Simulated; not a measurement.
# BeB15P16, PBE: a self-consistent calculation at fixed positions

Program: an electronic-structure code (development build), plane waves with its own PAW datasets. The cell is a crystal's, with a point defect. It was generated, and needn't be a real material.

## Input

Lengths are in Å, energies in eV and positions fractional. Keys for the starting density, mixing and convergence are left out.

```yaml
crystal:
  lattice:
    - [-4.52506106, 4.52506106, 4.52506106]
    - [4.52506106, -4.52506106, 4.52506106]
    - [4.52506106, 4.52506106, -4.52506106]
  atoms:
    - { symbol: Be, position: [0.0, 0.0, 0.0] }
    - { symbol: B, position: [0.0, 0.25, 0.75] }
    - { symbol: B, position: [0.0, 0.5, 0.5] }
    - { symbol: B, position: [0.0, 0.75, 0.25] }
    - { symbol: B, position: [0.25, 0.0, 0.75] }
    - { symbol: B, position: [0.25, 0.25, 0.5] }
    - { symbol: B, position: [0.25, 0.5, 0.25] }
    - { symbol: B, position: [0.25, 0.75, 0.0] }
    - { symbol: B, position: [0.5, 0.0, 0.5] }
    - { symbol: B, position: [0.5, 0.25, 0.25] }
    - { symbol: B, position: [0.5, 0.5, 0.0] }
    - { symbol: B, position: [0.5, 0.75, 0.75] }
    - { symbol: B, position: [0.75, 0.0, 0.25] }
    - { symbol: B, position: [0.75, 0.25, 0.0] }
    - { symbol: B, position: [0.75, 0.5, 0.75] }
    - { symbol: B, position: [0.75, 0.75, 0.5] }
    - { symbol: P, position: [0.253027514, 0.253027514, 0.253027514], spin: 0.25 }
    - { symbol: P, position: [0.25, 0.5, 0.0] }
    - { symbol: P, position: [0.25, 0.75, 0.75] }
    - { symbol: P, position: [0.25, 0.0, 0.5] }
    - { symbol: P, position: [0.5, 0.25, 0.0] }
    - { symbol: P, position: [0.5, 0.5, 0.75] }
    - { symbol: P, position: [0.5, 0.75, 0.5] }
    - { symbol: P, position: [0.5, 0.0, 0.25] }
    - { symbol: P, position: [0.75, 0.25, 0.75] }
    - { symbol: P, position: [0.75, 0.5, 0.5] }
    - { symbol: P, position: [0.75, 0.75, 0.25] }
    - { symbol: P, position: [0.746972486, 0.0, 0.0], spin: 0.25 }
    - { symbol: P, position: [0.0, 0.25, 0.5] }
    - { symbol: P, position: [0.0, 0.5, 0.25] }
    - { symbol: P, position: [0.0, 0.746972486, 0.0], spin: 0.25 }
    - { symbol: P, position: [0.0, 0.0, 0.746972486], spin: 0.25 }
kpoints:
  mp_grid: { grid: [3, 3, 3], shift: [0.0, 0.0, 0.0] }
magnetization:
  spin_polarized: true
scf:
  occupations: { method: fermi_dirac }
hamiltonian:
  pseudopotentials: { kind: paw }
  xc: pbe
basis:
  ecutwfc: 420
```

## Result

- Free energy: -14534.6533 eV per cell, -454.2079 eV per atom (its zero depends on the PAW datasets)
- Energy extrapolated to zero smearing: -14534.6329 eV per cell
- Valence electrons: 127
- k-points at the start of the run: 4
- Spin: collinear, with every site's spin moment under 0.01 μB

Electrons near each atom are the smooth valence density's integral over a sphere (radii in Å: Be 1.31, B 1.15, P 1.39). The spheres may overlap, only waves up to 11 Å⁻¹ are summed, and the values aren't ionic charges.

| Atom | Electrons |
|---|---|
| Be 1 | 3.22 |
| B 2 | 3.32 |
| B 3 | 3.32 |
| B 4 | 3.32 |
| B 5 | 3.32 |
| B 6 | 3.32 |
| B 7 | 3.32 |
| B 8 | 3.32 |
| B 9 | 3.32 |
| B 10 | 3.32 |
| B 11 | 3.32 |
| B 12 | 3.32 |
| B 13 | 3.32 |
| B 14 | 3.32 |
| B 15 | 3.32 |
| B 16 | 3.32 |
| P 17 | 5.20 |
| P 18 | 5.22 |
| P 19 | 5.22 |
| P 20 | 5.22 |
| P 21 | 5.22 |
| P 22 | 5.22 |
| P 23 | 5.22 |
| P 24 | 5.22 |
| P 25 | 5.22 |
| P 26 | 5.22 |
| P 27 | 5.22 |
| P 28 | 5.20 |
| P 29 | 5.22 |
| P 30 | 5.22 |
| P 31 | 5.20 |
| P 32 | 5.20 |

Long-wave Fourier components of the smooth valence density, as its integral over the cell times exp(-iG·r), in electrons:

| h k l | d, Å | Re | Im |
|---|---|---|---|
| 0 0 1 | 6.399 | -1.01 | 0.00 |
| 0 1 0 | 6.399 | -1.01 | 0.00 |
| 0 1 -1 | 6.399 | -1.01 | 0.00 |
| 1 0 0 | 6.399 | -1.01 | 0.00 |
| 1 0 -1 | 6.399 | -1.01 | 0.00 |
| 1 -1 0 | 6.399 | -1.01 | 0.00 |
| 1 1 -1 | 4.525 | -1.07 | 0.00 |
| 1 -1 1 | 4.525 | -1.07 | 0.00 |
| 1 -1 -1 | 4.525 | -1.07 | 0.00 |
| 0 1 1 | 3.695 | -0.86 | 0.16 |
| 0 1 -2 | 3.695 | -0.86 | 0.16 |
| 0 2 -1 | 3.695 | -0.86 | -0.16 |
| 1 0 1 | 3.695 | -0.86 | 0.16 |
| 1 0 -2 | 3.695 | -0.86 | 0.16 |

This state isn't known to be the ground state.
